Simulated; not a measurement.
# Sc4Ga4Pd2, a composed functional: a self-consistent calculation at fixed positions

Program: an electronic-structure code (development build), plane waves with its own PAW datasets. The cell is a known structure type with other elements put in, then strained and with its atoms displaced. It was generated, and needn't be a real material.

## Input

Lengths are in Å, energies in eV and positions fractional. Keys for the starting density, mixing and convergence are left out.

```yaml
crystal:
  lattice:
    - [7.11976, -0.017535, 0.013539]
    - [-0.017535, 7.067114, -0.01524]
    - [0.007408, -0.008339, 3.904931]
  atoms:
    - { symbol: Sc, position: [0.112904, 0.664989, 0.517188] }
    - { symbol: Sc, position: [0.291568, 0.194811, 0.426] }
    - { symbol: Sc, position: [0.785593, 0.314615, 0.5361] }
    - { symbol: Sc, position: [0.654187, 0.820557, 0.514953] }
    - { symbol: Ga, position: [0.353957, 0.815411, 0.971001] }
    - { symbol: Ga, position: [0.106286, 0.384179, 0.96449] }
    - { symbol: Ga, position: [0.62947, 0.149568, 0.976118] }
    - { symbol: Ga, position: [0.871924, 0.618246, 0.090997] }
    - { symbol: Pd, position: [0.009994, 0.00287, 0.031404] }
    - { symbol: Pd, position: [0.497603, 0.498563, 0.918666] }
kpoints:
  mp_grid: { grid: [2, 2, 3], shift: [0, 0, 0] }
magnetization:
  spin_polarized: false
scf:
  occupations: { method: fermi_dirac }
hamiltonian:
  pseudopotentials: { kind: paw }
  xc: { preset: r2scan0, exx: 0.134 }
basis:
  ecutwfc: 500
```

## Result

The hybrid ran on the mesh above. Its free energy and density were then corrected to a 3×3×5 mesh, by adding the change that an r2SCAN run showed between the two meshes.

- Free energy: -37694.7273 eV per cell, -3769.4727 eV per atom (its zero depends on the PAW datasets)
- Valence electrons: 132
- k-points at the start of the run: 8
- Spin: not polarised

Electrons near each atom are the smooth valence density's integral over a sphere (radii in Å: Sc 1.40, Ga 1.40, Pd 1.40). The spheres may overlap, only waves up to 11 Å⁻¹ are summed, and the values aren't ionic charges.

| Atom | Electrons |
|---|---|
| Sc 1 | 9.59 |
| Sc 2 | 9.32 |
| Sc 3 | 9.54 |
| Sc 4 | 9.36 |
| Ga 5 | 12.11 |
| Ga 6 | 12.35 |
| Ga 7 | 12.26 |
| Ga 8 | 12.38 |
| Pd 9 | 17.16 |
| Pd 10 | 17.30 |

Long-wave Fourier components of the smooth valence density, as its integral over the cell times exp(-iG·r), in electrons:

| h k l | d, Å | Re | Im |
|---|---|---|---|
| 1 0 0 | 7.120 | 3.75 | 0.91 |
| 0 1 0 | 7.067 | -7.30 | 0.08 |
| 1 -1 0 | 5.028 | 0.99 | -1.30 |
| 1 1 0 | 5.003 | 6.97 | 0.33 |
| 0 0 1 | 3.905 | 35.5 | 4.04 |
| 2 0 0 | 3.560 | 11.0 | -8.54 |
| 0 2 0 | 3.534 | 0.25 | -2.63 |
| 1 0 1 | 3.429 | 1.68 | -14.9 |
| 0 1 -1 | 3.424 | -2.96 | 6.48 |
| 1 0 -1 | 3.418 | -0.03 | 8.17 |
| 0 1 1 | 3.412 | 0.88 | -7.00 |
| 2 -1 0 | 3.186 | 7.92 | -8.98 |
| 2 1 0 | 3.173 | -15.7 | 2.38 |
| 1 -2 0 | 3.171 | -0.61 | 3.99 |

This state isn't known to be the ground state.
